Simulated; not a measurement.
# Br2Si2O8Pb4, PBEsol: a self-consistent calculation at fixed positions

Program: an electronic-structure code (development build), plane waves with its own PAW datasets. The cell is a known structure type with other elements put in, at an estimated volume. It was generated, and needn't be a real material.

## Input

Lengths are in Å, energies in eV and positions fractional. Keys for the starting density, mixing and convergence are left out.

```yaml
crystal:
  lattice:
    - [7.887633, 0.0, 0.0]
    - [0.0, 6.217512, 0.0]
    - [0.046863, 0.0, 6.13046]
  atoms:
    - { symbol: Br, position: [0.0, 0.192, 0.001] }
    - { symbol: Br, position: [0.5, 0.808, 0.501] }
    - { symbol: Si, position: [0.252, 0.698, 0.022] }
    - { symbol: Si, position: [0.752, 0.302, 0.522] }
    - { symbol: O, position: [0.712, 0.587, 0.429] }
    - { symbol: O, position: [0.212, 0.413, 0.929] }
    - { symbol: Pb, position: [0.5, 0.198, 0.001] }
    - { symbol: Pb, position: [0.0, 0.802, 0.501] }
    - { symbol: O, position: [0.299, 0.705, 0.303] }
    - { symbol: O, position: [0.799, 0.295, 0.803] }
    - { symbol: Pb, position: [0.75, 0.7, 0.0] }
    - { symbol: Pb, position: [0.25, 0.3, 0.5] }
    - { symbol: O, position: [0.95, 0.212, 0.352] }
    - { symbol: O, position: [0.45, 0.788, 0.852] }
    - { symbol: O, position: [0.566, 0.15, 0.44] }
    - { symbol: O, position: [0.066, 0.85, 0.94] }
kpoints:
  mp_grid: { grid: [3, 3, 3], shift: [0.5, 0.0, 0.5] }
magnetization:
  spin_polarized: false
scf:
  occupations: { method: gaussian, width: 0.0866 }
  lower_state_search: "off"
hamiltonian:
  pseudopotentials: { kind: paw }
  xc: pbesol
total_charge: 2
basis:
  ecutwfc: 420
```

## Result

- Free energy: -58225.5667 eV per cell, -3639.0979 eV per atom (its zero depends on the PAW datasets)
- Energy extrapolated to zero smearing: -58225.5421 eV per cell
- Valence electrons: 124
- k-points at the start of the run: 10
- Spin: not polarised

Electrons near each atom are the smooth valence density's integral over a sphere (radii in Å: Br 1.40, Si 1.40, O 0.95, Pb 1.40). The spheres may overlap, only waves up to 11 Å⁻¹ are summed, and the values aren't ionic charges.

| Atom | Electrons |
|---|---|
| Br 1 | 5.94 |
| Br 2 | 5.94 |
| Si 3 | 4.31 |
| Si 4 | 4.31 |
| O 5 | 5.50 |
| O 6 | 5.50 |
| Pb 7 | 11.68 |
| Pb 8 | 11.68 |
| O 9 | 5.58 |
| O 10 | 5.58 |
| Pb 11 | 11.68 |
| Pb 12 | 11.68 |
| O 13 | 5.48 |
| O 14 | 5.48 |
| O 15 | 5.54 |
| O 16 | 5.54 |

Long-wave Fourier components of the smooth valence density, as its integral over the cell times exp(-iG·r), in electrons:

| h k l | d, Å | Re | Im |
|---|---|---|---|
| 0 1 0 | 6.218 | -1.05 | 0.00 |
| 1 1 0 | 4.883 | -4.54 | 4.32 |
| 1 -1 0 | 4.883 | 4.54 | -4.32 |
| 1 0 1 | 4.858 | -6.34 | 4.08 |
| 1 0 -1 | 4.822 | -3.44 | 4.71 |
| 0 1 1 | 4.365 | 0.88 | 1.27 |
| 0 1 -1 | 4.365 | -0.88 | 1.27 |
| 2 0 0 | 3.944 | 2.50 | -0.27 |
| 1 1 1 | 3.828 | -0.94 | -2.00 |
| 1 -1 1 | 3.828 | -0.94 | -2.00 |
| 1 1 -1 | 3.811 | -2.07 | 0.84 |
| 1 -1 -1 | 3.811 | -2.07 | 0.84 |
| 2 1 0 | 3.330 | 28.3 | -0.67 |
| 2 -1 0 | 3.330 | 28.3 | -0.67 |

This state isn't known to be the ground state.
